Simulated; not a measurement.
# Fe4As4, r2SCAN: a self-consistent calculation at fixed positions

Program: an electronic-structure code (development build), plane waves with its own PAW datasets. The cell is a slab in vacuum. It was generated, and needn't be a real material.

## Input

Lengths are in Å, energies in eV and positions fractional. Keys for the starting density, mixing and convergence are left out.

```yaml
crystal:
  lattice:
    - [5.350141, 0.0, 0.0]
    - [-0.00114, -5.926016, 0.0]
    - [0.0, 0.0, 18.81234189]
  atoms:
    - { symbol: Fe, position: [0.006755, 0.190997, 0.53963199] }
    - { symbol: Fe, position: [0.989155, 0.797027, 0.45469281] }
    - { symbol: Fe, position: [0.516356, 0.686705, 0.45645024] }
    - { symbol: Fe, position: [0.520508, 0.298709, 0.53929278] }
    - { symbol: As, position: [0.18551, 0.57181, 0.54404629] }
    - { symbol: As, position: [0.822308, 0.402567, 0.45246801] }
    - { symbol: As, position: [0.306327, 0.073617, 0.45183104] }
    - { symbol: As, position: [0.706025, 0.925653, 0.54816896] }
kpoints:
  mp_grid: { grid: [4, 3, 1], shift: [0.0, 0.0, 0.0] }
magnetization:
  spin_polarized: false
scf:
  occupations: { method: fermi_dirac, width: 0.0465 }
  lower_state_search: "off"
hamiltonian:
  pseudopotentials: { kind: paw }
  xc: r2scan
efield:
  axis: 3
  dipole_correction: true
basis:
  ecutwfc: 500
```

## Result

- Free energy: -37393.5136 eV per cell, -4674.1892 eV per atom (its zero depends on the PAW datasets)
- Energy extrapolated to zero smearing: -37393.4526 eV per cell
- Valence electrons: 124
- k-points at the start of the run: 7
- Spin: not polarised

Electrons near each atom are the smooth valence density's integral over a sphere (radii in Å: Fe 1.40, As 1.40). The spheres may overlap, only waves up to 11 Å⁻¹ are summed, and the values aren't ionic charges.

| Atom | Electrons |
|---|---|
| Fe 1 | 15.93 |
| Fe 2 | 15.72 |
| Fe 3 | 15.64 |
| Fe 4 | 15.74 |
| As 5 | 14.11 |
| As 6 | 14.24 |
| As 7 | 14.12 |
| As 8 | 14.20 |

Long-wave Fourier components of the smooth valence density, as its integral over the cell times exp(-iG·r), in electrons:

| h k l | d, Å | Re | Im |
|---|---|---|---|
| 0 0 1 | 18.812 | -118 | -1.26 |
| 0 0 2 | 9.406 | 101 | 2.17 |
| 0 0 3 | 6.271 | -75.4 | -2.49 |
| 0 1 0 | 5.926 | 0.42 | -1.90 |
| 0 1 1 | 5.652 | 6.41 | 2.45 |
| 0 1 -1 | 5.652 | -6.98 | 1.50 |
| 1 0 0 | 5.350 | 2.92 | 3.72 |
| 1 0 1 | 5.146 | -3.05 | -3.57 |
| 1 0 -1 | 5.146 | -2.46 | -3.39 |
| 0 1 2 | 5.014 | -12.9 | -3.06 |
| 0 1 -2 | 5.014 | 12.7 | -1.34 |
| 0 0 4 | 4.703 | 46.5 | 2.12 |
| 1 0 2 | 4.651 | 2.77 | 2.95 |
| 1 0 -2 | 4.651 | 1.80 | 2.69 |

This state isn't known to be the ground state.
